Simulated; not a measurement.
# C2H6, HSE06: a self-consistent calculation at fixed positions

Program: an electronic-structure code (development build), plane waves with its own PAW datasets. The system is an isolated atom, molecule or cluster in a periodic box.

## Input

Lengths are in Å, energies in eV and positions fractional. Keys for the starting density, mixing and convergence are left out.

```yaml
crystal:
  lattice:
    - [14.478208, 0.0, 0.0]
    - [0.0, 14.957879, 0.0]
    - [0.0, 0.0, 14.93334]
  atoms:
    - { symbol: C, position: [0.515811837, 0.547602428, 0.472760907] }
    - { symbol: C, position: [0.487074907, 0.465704567, 0.53713497] }
    - { symbol: H, position: [0.488311248, 0.599769044, 0.49709106] }
    - { symbol: H, position: [0.487735292, 0.52829239, 0.40088861] }
    - { symbol: H, position: [0.58650918, 0.54401967, 0.466275641] }
    - { symbol: H, position: [0.41349082, 0.458216834, 0.538135466] }
    - { symbol: H, position: [0.519369704, 0.400230956, 0.512735865] }
    - { symbol: H, position: [0.517418387, 0.48367228, 0.59911139] }
kpoints:
  mp_grid: { grid: [1, 1, 1], shift: [0, 0, 0] }
magnetization:
  spin_polarized: false
scf:
  occupations: { method: fermi_dirac }
hamiltonian:
  pseudopotentials: { kind: paw }
  xc: hse06
basis:
  ecutwfc: 420
```

## Result

- Free energy: -598.2586 eV per cell, -74.7823 eV per atom (its zero depends on the PAW datasets)
- Valence electrons: 14
- k-points at the start of the run: 1
- Spin: not polarised

Electrons near each atom are the smooth valence density's integral over a sphere (radii in Å: C 1.06, H 0.66). The spheres may overlap, only waves up to 11 Å⁻¹ are summed, and the values aren't ionic charges.

| Atom | Electrons |
|---|---|
| C 1 | 4.67 |
| C 2 | 4.53 |
| H 3 | 1.08 |
| H 4 | 0.78 |
| H 5 | 0.96 |
| H 6 | 0.90 |
| H 7 | 0.82 |
| H 8 | 0.92 |

Long-wave Fourier components of the smooth valence density, as its integral over the cell times exp(-iG·r), in electrons:

| h k l | d, Å | Re | Im |
|---|---|---|---|
| 0 1 0 | 14.958 | -13.0 | 0.40 |
| 0 0 1 | 14.933 | -13.1 | 0.32 |
| 1 0 0 | 14.478 | -13.4 | 0.14 |
| 0 1 1 | 10.568 | 12.9 | -0.70 |
| 0 1 -1 | 10.568 | 11.4 | -0.07 |
| 1 1 0 | 10.403 | 12.1 | -0.51 |
| 1 -1 0 | 10.403 | 12.7 | 0.27 |
| 1 0 1 | 10.395 | 12.8 | -0.45 |
| 1 0 -1 | 10.395 | 12.3 | 0.16 |
| 1 1 1 | 8.536 | -12.3 | 0.81 |
| 1 1 -1 | 8.536 | -10.4 | 0.19 |
| 1 -1 1 | 8.536 | -11.5 | 0.05 |
| 1 -1 -1 | 8.536 | -12.4 | -0.56 |
| 0 2 0 | 7.479 | 10.3 | -0.69 |

This state isn't known to be the ground state.
